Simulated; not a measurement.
# Ta2Sb7CeLi2, r2SCAN: a self-consistent calculation at fixed positions

Program: an electronic-structure code (development build), plane waves with its own PAW datasets. The cell is a known structure type with other elements put in, then strained and with its atoms displaced. It was generated, and needn't be a real material.

## Input

Lengths are in Å, energies in eV and positions fractional. Keys for the starting density, mixing and convergence are left out.

```yaml
crystal:
  lattice:
    - [0.006488, 4.972388, 0.000824]
    - [4.983144, 0.006488, -0.008763]
    - [2.515004, 2.487539, -11.469476]
  atoms:
    - { symbol: Ta, position: [0.412391, 0.391753, 0.228146] }
    - { symbol: Ta, position: [0.60987, 0.595162, 0.780967] }
    - { symbol: Sb, position: [0.270095, 0.284995, 0.434295] }
    - { symbol: Sb, position: [0.724443, 0.731224, 0.564592] }
    - { symbol: Sb, position: [0.615661, 0.114701, 0.792557] }
    - { symbol: Sb, position: [0.109595, 0.603478, 0.793544] }
    - { symbol: Sb, position: [0.3899, 0.891947, 0.192896] }
    - { symbol: Sb, position: [0.890186, 0.409194, 0.201596] }
    - { symbol: Ce, position: [0.001434, 0.963827, 0.00929] }
    - { symbol: Sb, position: [0.507256, 0.474756, 0.992358] }
    - { symbol: Li, position: [0.762785, 0.27576, 0.486255] }
    - { symbol: Li, position: [0.26167, 0.742107, 0.48682] }
kpoints:
  mp_grid: { grid: [4, 4, 2], shift: [0.0, 0.0, 0.0] }
magnetization:
  spin_polarized: false
scf:
  occupations: { method: fermi_dirac }
  lower_state_search: standard
hamiltonian:
  pseudopotentials: { kind: paw }
  xc: r2scan
basis:
  ecutwfc: 500
```

## Result

- Free energy: -72376.9521 eV per cell, -6031.4127 eV per atom (its zero depends on the PAW datasets)
- Energy extrapolated to zero smearing: -72376.7745 eV per cell
- Valence electrons: 149
- k-points at the start of the run: 20
- Spin: not polarised

Electrons near each atom are the smooth valence density's integral over a sphere (radii in Å: Ta 1.40, Sb 1.40, Ce 1.40, Li 1.40). The spheres may overlap, only waves up to 11 Å⁻¹ are summed, and the values aren't ionic charges.

| Atom | Electrons |
|---|---|
| Ta 1 | 12.00 |
| Ta 2 | 12.10 |
| Sb 3 | 13.47 |
| Sb 4 | 13.33 |
| Sb 5 | 13.43 |
| Sb 6 | 13.41 |
| Sb 7 | 13.45 |
| Sb 8 | 13.51 |
| Ce 9 | 9.32 |
| Sb 10 | 13.42 |
| Li 11 | 2.94 |
| Li 12 | 2.92 |

Long-wave Fourier components of the smooth valence density, as its integral over the cell times exp(-iG·r), in electrons:

| h k l | d, Å | Re | Im |
|---|---|---|---|
| 0 0 1 | 11.466 | 14.4 | -0.14 |
| 0 0 2 | 5.733 | -18.1 | -0.28 |
| 0 1 1 | 4.873 | -21.7 | -0.01 |
| 0 1 0 | 4.866 | -25.7 | -0.07 |
| 1 0 0 | 4.860 | -23.1 | 1.86 |
| 1 0 1 | 4.859 | -24.8 | 0.43 |
| 0 1 2 | 4.181 | 22.3 | -3.32 |
| 1 0 -1 | 4.169 | 15.3 | 0.83 |
| 0 1 -1 | 4.168 | 15.0 | 0.89 |
| 1 0 2 | 4.167 | 18.6 | -2.33 |
| 0 0 3 | 3.822 | -35.6 | -3.15 |
| 1 1 1 | 3.524 | 7.31 | 1.55 |
| 1 -1 0 | 3.515 | 7.11 | -4.59 |
| 0 1 3 | 3.381 | -6.66 | -4.64 |

This state isn't known to be the ground state.
